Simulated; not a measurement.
# TlAg2Cl6, r2SCAN with spin-orbit coupling: a self-consistent calculation at fixed positions

Program: an electronic-structure code (development build), plane waves with its own PAW datasets. The cell is a known structure type with other elements put in, at an estimated volume. It was generated, and needn't be a real material.

## Input

Lengths are in Å, energies in eV and positions fractional. Keys for the starting density, mixing and convergence are left out.

```yaml
crystal:
  lattice:
    - [6.757617, 0.0, 0.0]
    - [-3.378808, 5.852273, 0.0]
    - [-3.378808, 1.950758, 5.73338]
  atoms:
    - { symbol: Tl, position: [0.5, 0.5, 0.5001] }
    - { symbol: Ag, position: [0.7657, 0.2343, 0.297] }
    - { symbol: Ag, position: [0.2343, 0.7657, 0.703] }
    - { symbol: Cl, position: [0.37217, 0.26833, 0.25641] }
    - { symbol: Cl, position: [0.73167, 0.84743, 0.25641] }
    - { symbol: Cl, position: [0.15257, 0.62783, 0.25641] }
    - { symbol: Cl, position: [0.62783, 0.73167, 0.74359] }
    - { symbol: Cl, position: [0.26833, 0.15257, 0.74359] }
    - { symbol: Cl, position: [0.84743, 0.37217, 0.74359] }
kpoints:
  mp_grid: { grid: [3, 3, 3], shift: [0.0, 0.0, 0.0] }
magnetization:
  noncollinear: true
  spin_orbit: true
scf:
  occupations: { method: fermi_dirac }
hamiltonian:
  pseudopotentials: { kind: paw_fr }
  xc: r2scan
basis:
  ecutwfc: 500
```

## Result

- Free energy: -33121.6478 eV per cell, -3680.1831 eV per atom (its zero depends on the PAW datasets)
- Energy extrapolated to zero smearing: -33121.5245 eV per cell
- Valence electrons: 93
- k-points at the start of the run: 14
- Spin: spinor wavefunctions, with every site's spin moment under 0.01 μB

Electrons near each atom are the smooth valence density's integral over a sphere (radii in Å: Tl 1.40, Ag 1.40, Cl 1.28). The spheres may overlap, only waves up to 11 Å⁻¹ are summed, and the values aren't ionic charges.

| Atom | Electrons |
|---|---|
| Tl 1 | 11.55 |
| Ag 2 | 17.75 |
| Ag 3 | 17.75 |
| Cl 4 | 6.22 |
| Cl 5 | 6.22 |
| Cl 6 | 6.22 |
| Cl 7 | 6.22 |
| Cl 8 | 6.22 |
| Cl 9 | 6.22 |

Long-wave Fourier components of the smooth valence density, as its integral over the cell times exp(-iG·r), in electrons:

| h k l | d, Å | Re | Im |
|---|---|---|---|
| 0 0 1 | 5.733 | -21.6 | 0.01 |
| 0 1 0 | 5.540 | -9.76 | 0.00 |
| 1 0 0 | 5.540 | -9.76 | 0.00 |
| 1 -1 -1 | 5.540 | -9.78 | -0.01 |
| 0 1 1 | 4.838 | -15.5 | -0.01 |
| 1 0 -1 | 4.838 | -15.5 | 0.01 |
| 1 -1 0 | 4.838 | -15.5 | 0.00 |
| 0 1 -1 | 3.465 | 28.8 | 0.00 |
| 1 0 1 | 3.465 | 28.8 | 0.00 |
| 1 -1 -2 | 3.465 | 28.8 | 0.01 |
| 1 1 0 | 3.379 | 24.1 | 0.00 |
| 1 -2 -1 | 3.379 | 24.1 | 0.00 |
| 2 -1 -1 | 3.379 | 24.1 | 0.00 |
| 0 1 2 | 2.966 | 6.39 | 0.01 |

This state isn't known to be the ground state.
